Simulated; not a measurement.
# O10Na2V4, PBE +U: a self-consistent calculation at fixed positions

Program: an electronic-structure code (development build), plane waves with its own PAW datasets. The cell matches entry 1542198 of the Crystallography Open Database, at 1.042 times its volume per atom.

## Input

Lengths are in Å, energies in eV and positions fractional. Keys for the starting density, mixing and convergence are left out.

```yaml
crystal:
  lattice:
    - [11.48628461, 0.0, 0.0]
    - [0.0, 3.6621467, 0.0]
    - [0.0, 0.0, 4.85751519]
  atoms:
    - { symbol: O, position: [0.177, 0.0, 0.47] }
    - { symbol: O, position: [0.677, 0.5, 0.53] }
    - { symbol: Na, position: [0.465, 0.0, 0.44] }
    - { symbol: Na, position: [0.965, 0.5, 0.56] }
    - { symbol: O, position: [0.83, 0.0, 0.406] }
    - { symbol: O, position: [0.33, 0.5, 0.594] }
    - { symbol: O, position: [0.998, 0.0, 0.005] }
    - { symbol: O, position: [0.498, 0.5, 0.995] }
    - { symbol: O, position: [0.315, 0.0, 0.021] }
    - { symbol: O, position: [0.815, 0.5, 0.979] }
    - { symbol: V, position: [0.1614, 0.0, 0.119] }
    - { symbol: V, position: [0.6614, 0.5, 0.881] }
    - { symbol: O, position: [0.676, 0.0, 0.06] }
    - { symbol: O, position: [0.176, 0.5, 0.94] }
    - { symbol: V, position: [0.8537, 0.0, 0.0945] }
    - { symbol: V, position: [0.3537, 0.5, 0.9055] }
kpoints:
  mp_grid: { grid: [2, 5, 4], shift: [0.0, 0.5, 0.5] }
magnetization:
  spin_polarized: true
scf:
  occupations: { method: fermi_dirac }
hamiltonian:
  pseudopotentials: { kind: paw }
  xc: pbe
  hubbard:
    projectors: atomic
    sites: [{ species: V, l: d, u: 3.99, j: 0.51 }]
basis:
  ecutwfc: 420
```

## Result

- Free energy: -20289.6950 eV per cell, -1268.1059 eV per atom (its zero depends on the PAW datasets)
- Energy extrapolated to zero smearing: -20289.6928 eV per cell
- Valence electrons: 130
- k-points at the start of the run: 12
- Spin: collinear
- Total spin moment of the cell: about 2.0 μB

Electrons near each atom are the smooth valence density's integral over a sphere (radii in Å: O 0.95, Na 1.40, V 1.40). The spheres may overlap, only waves up to 11 Å⁻¹ are summed, and the values aren't ionic charges. The spin moments are the program's own, from other spheres that don't overlap.

| Atom | Electrons | Spin moment, μB |
|---|---|---|
| O 1 | 5.59 | -0.11 |
| O 2 | 5.59 | -0.11 |
| Na 3 | 8.17 | 0.00 |
| Na 4 | 8.17 | 0.00 |
| O 5 | 5.81 | -0.01 |
| O 6 | 5.81 | -0.01 |
| O 7 | 5.75 | -0.07 |
| O 8 | 5.75 | -0.07 |
| O 9 | 5.79 | -0.02 |
| O 10 | 5.79 | -0.02 |
| V 11 | 13.45 | 0.71 |
| V 12 | 13.45 | 0.71 |
| O 13 | 5.66 | -0.01 |
| O 14 | 5.66 | -0.01 |
| V 15 | 14.60 | 0.12 |
| V 16 | 14.60 | 0.12 |

Long-wave Fourier components of the smooth valence density, as its integral over the cell times exp(-iG·r), in electrons:

| h k l | d, Å | Re | Im |
|---|---|---|---|
| 2 0 0 | 5.743 | -17.3 | 7.98 |
| 0 0 1 | 4.857 | 30.5 | 0.00 |
| 1 0 1 | 4.474 | 1.70 | -10.5 |
| 1 0 -1 | 4.474 | -1.70 | 10.5 |
| 2 0 1 | 3.709 | -14.0 | -2.15 |
| 2 0 -1 | 3.709 | -14.0 | -2.15 |
| 1 1 0 | 3.489 | 17.2 | -4.38 |
| 1 -1 0 | 3.489 | 17.2 | -4.38 |
| 3 0 1 | 3.007 | -0.78 | 25.6 |
| 3 0 -1 | 3.007 | 0.78 | -25.6 |
| 0 1 1 | 2.924 | 0.00 | -36.3 |
| 0 1 -1 | 2.924 | 0.00 | 36.3 |
| 4 0 0 | 2.872 | -15.4 | 15.4 |
| 1 1 1 | 2.834 | 20.1 | 3.98 |

This state isn't known to be the ground state.
